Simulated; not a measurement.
# Se2Ge2Sc2GaMn3C, PBE: a self-consistent calculation at fixed positions

Program: an electronic-structure code (development build), plane waves with its own PAW datasets. The cell is a stack of two films. It was generated, and needn't be a real material.

## Input

Lengths are in Å, energies in eV and positions fractional. Keys for the starting density, mixing and convergence are left out.

```yaml
crystal:
  lattice:
    - [3.915078, 0.012111, 0.102393]
    - [-0.012111, -3.711248, 0.007036]
    - [0.340784, -0.023417, 12.531224]
  atoms:
    - { symbol: Se, position: [0.57016, 0.37814, 0.297637] }
    - { symbol: Se, position: [0.067523, 0.871414, 0.151405] }
    - { symbol: Ge, position: [0.07776, 0.358938, 0.53108] }
    - { symbol: Ge, position: [0.574057, 0.867531, 0.536091] }
    - { symbol: Sc, position: [0.57913, 0.375311, 0.080715] }
    - { symbol: Sc, position: [0.072649, 0.8629, 0.369304] }
    - { symbol: Ga, position: [0.29217, 0.955848, 0.89423] }
    - { symbol: Mn, position: [0.280673, 0.445519, 0.733787] }
    - { symbol: Mn, position: [0.782993, 0.452275, 0.895005] }
    - { symbol: Mn, position: [0.795118, 0.952959, 0.733577] }
    - { symbol: C, position: [0.783726, 0.453612, 0.735057] }
kpoints:
  mp_grid: { grid: [5, 5, 2], shift: [0.5, 0.5, 0.0] }
magnetization:
  spin_polarized: false
scf:
  occupations: { method: fermi_dirac }
  lower_state_search: "off"
hamiltonian:
  pseudopotentials: { kind: paw }
  xc: pbe
basis:
  ecutwfc: 420
```

## Result

- Free energy: -39533.1222 eV per cell, -3593.9202 eV per atom (its zero depends on the PAW datasets)
- Energy extrapolated to zero smearing: -39532.9358 eV per cell
- Valence electrons: 144
- k-points at the start of the run: 26
- Spin: not polarised

Electrons near each atom are the smooth valence density's integral over a sphere (radii in Å: Se 1.40, Ge 1.40, Sc 1.40, Ga 1.40, Mn 1.40, C 1.06). The spheres may overlap, only waves up to 11 Å⁻¹ are summed, and the values aren't ionic charges.

| Atom | Electrons |
|---|---|
| Se 1 | 15.11 |
| Se 2 | 15.09 |
| Ge 3 | 12.98 |
| Ge 4 | 12.93 |
| Sc 5 | 9.58 |
| Sc 6 | 9.61 |
| Ga 7 | 12.04 |
| Mn 8 | 14.93 |
| Mn 9 | 14.66 |
| Mn 10 | 15.22 |
| C 11 | 4.16 |

Long-wave Fourier components of the smooth valence density, as its integral over the cell times exp(-iG·r), in electrons:

| h k l | d, Å | Re | Im |
|---|---|---|---|
| 0 0 1 | 12.518 | -1.98 | 15.0 |
| 0 0 2 | 6.259 | -13.4 | 3.97 |
| 0 0 3 | 4.173 | -14.8 | -0.60 |
| 1 0 0 | 3.911 | 1.55 | 4.57 |
| 1 0 1 | 3.791 | -4.23 | 3.21 |
| 0 1 0 | 3.711 | -4.30 | -1.63 |
| 1 0 -1 | 3.678 | 2.66 | 1.29 |
| 0 1 1 | 3.562 | 0.57 | -3.04 |
| 0 1 -1 | 3.554 | -3.75 | 1.71 |
| 1 0 2 | 3.399 | -2.20 | -7.41 |
| 1 0 -2 | 3.240 | 2.69 | 2.06 |
| 0 1 2 | 3.198 | 7.30 | -3.67 |
| 0 1 -2 | 3.187 | -0.46 | 6.62 |
| 0 0 4 | 3.130 | 3.37 | -6.04 |

This state isn't known to be the ground state.
